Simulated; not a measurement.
# ICu, a composed functional: a self-consistent calculation at fixed positions

Program: an electronic-structure code (development build), plane waves with its own PAW datasets. The cell is a known structure type with other elements put in, at an estimated volume. It was generated, and needn't be a real material.

## Input

Lengths are in Å, energies in eV and positions fractional. Keys for the starting density, mixing and convergence are left out.

```yaml
crystal:
  lattice:
    - [3.747998, 0.0, 0.0]
    - [0.0, 3.747998, 0.0]
    - [0.0, 0.0, 3.747998]
  atoms:
    - { symbol: I, position: [0.0, 0.0, 0.0] }
    - { symbol: Cu, position: [0.5, 0.5, 0.5] }
kpoints:
  mp_grid: { grid: [3, 3, 3], shift: [0, 0, 0] }
magnetization:
  spin_polarized: false
scf:
  occupations: { method: fermi_dirac }
hamiltonian:
  pseudopotentials: { kind: paw }
  xc:
    exchange: pbe
    correlation: pbe
    exx: { coeff: 0.303, omega: 0.217 }
basis:
  ecutwfc: 420
```

## Result

The hybrid ran on the mesh above. Its free energy and density were then corrected to a 5×5×5 mesh, by adding the change that a PBE run showed between the two meshes.

- Free energy: -14141.9426 eV per cell, -7070.9713 eV per atom (its zero depends on the PAW datasets)
- Valence electrons: 36
- k-points at the start of the run: 4
- Spin: not polarised

Electrons near each atom are the smooth valence density's integral over a sphere (radii in Å: I 1.40, Cu 1.40). The spheres may overlap, only waves up to 11 Å⁻¹ are summed, and the values aren't ionic charges.

| Atom | Electrons |
|---|---|
| I 1 | 15.09 |
| Cu 2 | 17.92 |

Long-wave Fourier components of the smooth valence density, as its integral over the cell times exp(-iG·r), in electrons:

| h k l | d, Å | Re | Im |
|---|---|---|---|
| 0 0 1 | 3.748 | -3.85 | 0.00 |
| 0 1 0 | 3.748 | -3.85 | 0.00 |
| 1 0 0 | 3.748 | -3.85 | 0.00 |
| 0 1 1 | 2.650 | 22.8 | 0.00 |
| 0 1 -1 | 2.650 | 22.8 | 0.00 |
| 1 0 1 | 2.650 | 22.8 | 0.00 |
| 1 0 -1 | 2.650 | 22.8 | 0.00 |
| 1 1 0 | 2.650 | 22.8 | 0.00 |
| 1 -1 0 | 2.650 | 22.8 | 0.00 |
| 1 1 1 | 2.164 | -5.15 | 0.00 |
| 1 1 -1 | 2.164 | -5.15 | 0.00 |
| 1 -1 1 | 2.164 | -5.15 | 0.00 |
| 1 -1 -1 | 2.164 | -5.15 | 0.00 |
| 0 0 2 | 1.874 | 16.9 | 0.00 |

This state isn't known to be the ground state.
